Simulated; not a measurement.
# Rb4P2O8Sn2, PBE: a self-consistent calculation at fixed positions

Program: an electronic-structure code (development build), plane waves with its own PAW datasets. The cell is a known structure type with other elements put in, then strained and with its atoms displaced. It was generated, and needn't be a real material.

## Input

Lengths are in Å, energies in eV and positions fractional. Keys for the starting density, mixing and convergence are left out.

```yaml
crystal:
  lattice:
    - [5.932016, -0.027753, 0.184552]
    - [2.993926, -6.248598, 0.072499]
    - [-0.251227, -0.026764, -8.00052]
  atoms:
    - { symbol: Rb, position: [0.415618, 0.19315, 0.010619] }
    - { symbol: Rb, position: [0.609366, 0.787658, 0.503359] }
    - { symbol: P, position: [0.315505, 0.395571, 0.565836] }
    - { symbol: P, position: [0.687379, 0.634985, 0.054834] }
    - { symbol: O, position: [0.150137, 0.666306, 0.512376] }
    - { symbol: O, position: [0.831388, 0.342857, 0.014743] }
    - { symbol: Rb, position: [0.935698, 0.116264, 0.334603] }
    - { symbol: Rb, position: [0.059204, 0.891286, 0.858418] }
    - { symbol: O, position: [0.364259, 0.246849, 0.3532] }
    - { symbol: O, position: [0.632089, 0.749852, 0.864546] }
    - { symbol: Sn, position: [0.775798, 0.412897, 0.758725] }
    - { symbol: Sn, position: [0.215223, 0.57344, 0.263818] }
    - { symbol: O, position: [0.109913, 0.284525, 0.665526] }
    - { symbol: O, position: [0.878653, 0.708961, 0.15968] }
    - { symbol: O, position: [0.573003, 0.290354, 0.66357] }
    - { symbol: O, position: [0.396489, 0.718937, 0.160031] }
kpoints:
  mp_grid: { grid: [4, 3, 3], shift: [0.0, 0.5, 0.0] }
magnetization:
  spin_polarized: false
scf:
  occupations: { method: fermi_dirac }
  lower_state_search: "off"
hamiltonian:
  pseudopotentials: { kind: paw }
  xc: pbe
basis:
  ecutwfc: 420
```

## Result

- Free energy: -31164.9926 eV per cell, -1947.8120 eV per atom (its zero depends on the PAW datasets)
- Energy extrapolated to zero smearing: -31164.8839 eV per cell
- Valence electrons: 122
- k-points at the start of the run: 19
- Spin: not polarised

Electrons near each atom are the smooth valence density's integral over a sphere (radii in Å: Rb 1.40, P 1.39, O 0.95, Sn 1.40). The spheres may overlap, only waves up to 11 Å⁻¹ are summed, and the values aren't ionic charges.

| Atom | Electrons |
|---|---|
| Rb 1 | 7.51 |
| Rb 2 | 7.51 |
| P 3 | 6.61 |
| P 4 | 6.73 |
| O 5 | 5.72 |
| O 6 | 5.66 |
| Rb 7 | 7.47 |
| Rb 8 | 7.48 |
| O 9 | 5.61 |
| O 10 | 5.73 |
| Sn 11 | 12.97 |
| Sn 12 | 12.85 |
| O 13 | 5.67 |
| O 14 | 5.88 |
| O 15 | 5.99 |
| O 16 | 5.71 |

Long-wave Fourier components of the smooth valence density, as its integral over the cell times exp(-iG·r), in electrons:

| h k l | d, Å | Re | Im |
|---|---|---|---|
| 0 0 1 | 7.989 | 1.20 | -0.87 |
| 0 1 0 | 6.234 | -22.3 | -0.26 |
| 1 1 0 | 5.370 | 1.87 | 0.65 |
| 1 0 0 | 5.331 | 0.43 | 0.69 |
| 0 1 1 | 4.931 | 15.3 | 4.09 |
| 0 1 -1 | 4.898 | -11.8 | 5.02 |
| 1 1 -1 | 4.572 | -18.2 | -13.0 |
| 1 0 -1 | 4.561 | 19.0 | 12.5 |
| 1 1 1 | 4.350 | 19.1 | -10.2 |
| 1 0 1 | 4.318 | -19.7 | 10.7 |
| 0 0 2 | 3.994 | -10.0 | -1.56 |
| 1 2 0 | 3.417 | -2.64 | -1.97 |
| 1 -1 0 | 3.387 | -1.42 | -0.83 |
| 0 1 2 | 3.374 | 10.0 | 14.9 |

This state isn't known to be the ground state.
